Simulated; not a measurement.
# Si2Hg, HSE06: a self-consistent calculation at fixed positions

Program: an electronic-structure code (development build), plane waves with its own PAW datasets. The cell is a known structure type with other elements put in, at an estimated volume. It was generated, and needn't be a real material.

## Input

Lengths are in Å, energies in eV and positions fractional. Keys for the starting density, mixing and convergence are left out.

```yaml
crystal:
  lattice:
    - [1.939201, 3.358789, 0.0]
    - [-1.939201, 3.358789, 0.0]
    - [0.0, 0.0, 4.154891]
  atoms:
    - { symbol: Si, position: [0.3333, 0.3334, 0.5] }
    - { symbol: Si, position: [0.6666, 0.6667, 0.5] }
    - { symbol: Hg, position: [0.0, 0.0, 0.0] }
kpoints:
  mp_grid: { grid: [3, 3, 3], shift: [0, 0, 0] }
magnetization:
  spin_polarized: false
scf:
  occupations: { method: gaussian, width: 0.271 }
hamiltonian:
  pseudopotentials: { kind: paw }
  xc: hse06
basis:
  ecutwfc: 420
```

## Result

The hybrid ran on the mesh above. Its free energy and density were then corrected to a 5×5×4 mesh, by adding the change that a PBE run showed between the two meshes.

- Free energy: -15087.5167 eV per cell, -5029.1722 eV per atom (its zero depends on the PAW datasets)
- Valence electrons: 28
- k-points at the start of the run: 8
- Spin: not polarised

Electrons near each atom are the smooth valence density's integral over a sphere (radii in Å: Si 1.40, Hg 1.40). The spheres may overlap, only waves up to 11 Å⁻¹ are summed, and the values aren't ionic charges.

| Atom | Electrons |
|---|---|
| Si 1 | 3.67 |
| Si 2 | 3.67 |
| Hg 3 | 18.64 |

Long-wave Fourier components of the smooth valence density, as its integral over the cell times exp(-iG·r), in electrons:

| h k l | d, Å | Re | Im |
|---|---|---|---|
| 0 0 1 | 4.155 | 11.3 | 0.00 |
| 0 1 0 | 3.359 | 12.2 | 0.00 |
| 1 0 0 | 3.359 | 12.2 | 0.00 |
| 1 1 0 | 3.359 | 12.2 | 0.00 |
| 0 1 1 | 2.612 | 11.7 | 0.00 |
| 0 1 -1 | 2.612 | 11.7 | 0.00 |
| 1 0 1 | 2.612 | 11.7 | 0.00 |
| 1 0 -1 | 2.612 | 11.7 | 0.00 |
| 1 1 1 | 2.612 | 11.7 | 0.00 |
| 1 1 -1 | 2.612 | 11.7 | 0.00 |
| 0 0 2 | 2.077 | 8.68 | 0.00 |
| 1 -1 0 | 1.939 | 7.14 | 0.00 |
| 1 2 0 | 1.939 | 7.14 | 0.00 |
| 2 1 0 | 1.939 | 7.14 | 0.00 |

This state isn't known to be the ground state.
